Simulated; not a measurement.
# Ga2S4Cd, r2SCAN: a self-consistent calculation at fixed positions

Program: an electronic-structure code (development build), plane waves with its own PAW datasets. The cell is a known structure type with other elements put in, then strained and with its atoms displaced. It was generated, and needn't be a real material.

## Input

Lengths are in Å, energies in eV and positions fractional. Keys for the starting density, mixing and convergence are left out.

```yaml
crystal:
  lattice:
    - [-0.006516, 5.315967, -0.086576]
    - [5.041086, -0.006516, 0.009418]
    - [2.508174, 2.738471, -4.993296]
  atoms:
    - { symbol: Ga, position: [0.756454, 0.209829, 0.482382] }
    - { symbol: S, position: [0.38585, 0.395167, 0.719388] }
    - { symbol: S, position: [0.558956, 0.100124, 0.301155] }
    - { symbol: S, position: [0.924257, 0.854278, 0.724086] }
    - { symbol: S, position: [0.125591, 0.624425, 0.277102] }
    - { symbol: Ga, position: [0.48705, 0.507008, 0.013742] }
    - { symbol: Cd, position: [0.986269, 0.978982, 0.010519] }
kpoints:
  mp_grid: { grid: [4, 4, 4], shift: [0.0, 0.5, 0.0] }
magnetization:
  spin_polarized: false
scf:
  occupations: { method: fermi_dirac, width: 0.0643 }
  lower_state_search: "off"
hamiltonian:
  pseudopotentials: { kind: paw }
  xc: r2scan
basis:
  ecutwfc: 500
```

## Result

- Free energy: -19475.9765 eV per cell, -2782.2824 eV per atom (its zero depends on the PAW datasets)
- Energy extrapolated to zero smearing: -19475.9765 eV per cell
- Valence electrons: 70
- k-points at the start of the run: 32
- Spin: not polarised

Electrons near each atom are the smooth valence density's integral over a sphere (radii in Å: Ga 1.40, S 1.32, Cd 1.40). The spheres may overlap, only waves up to 11 Å⁻¹ are summed, and the values aren't ionic charges.

| Atom | Electrons |
|---|---|
| Ga 1 | 12.53 |
| S 2 | 5.46 |
| S 3 | 5.62 |
| S 4 | 5.53 |
| S 5 | 5.60 |
| Ga 6 | 12.39 |
| Cd 7 | 19.23 |

Long-wave Fourier components of the smooth valence density, as the integral over the cell of the density times exp(-iG·r), in electrons:

| h k l | d, Å | Re | Im |
|---|---|---|---|
| 0 0 1 | 4.953 | 13.2 | -3.06 |
| 1 0 1 | 4.749 | 6.66 | -8.76 |
| 1 0 0 | 4.619 | 5.77 | 8.97 |
| 0 1 0 | 4.499 | 7.84 | -6.47 |
| 0 1 1 | 4.486 | 1.50 | 11.6 |
| 1 -1 0 | 3.662 | 15.1 | 1.30 |
| 1 1 1 | 3.653 | 15.2 | -1.02 |
| 1 -1 1 | 2.981 | 31.9 | 7.59 |
| 1 1 2 | 2.968 | 30.2 | -6.59 |
| 1 1 0 | 2.912 | 30.1 | 14.8 |
| 1 -1 -1 | 2.909 | 30.1 | -10.6 |
| 1 0 2 | 2.847 | 2.30 | 9.21 |
| 0 1 -1 | 2.767 | 2.56 | 11.3 |
| 1 0 -1 | 2.764 | 3.55 | -8.62 |

This state isn't known to be the ground state.
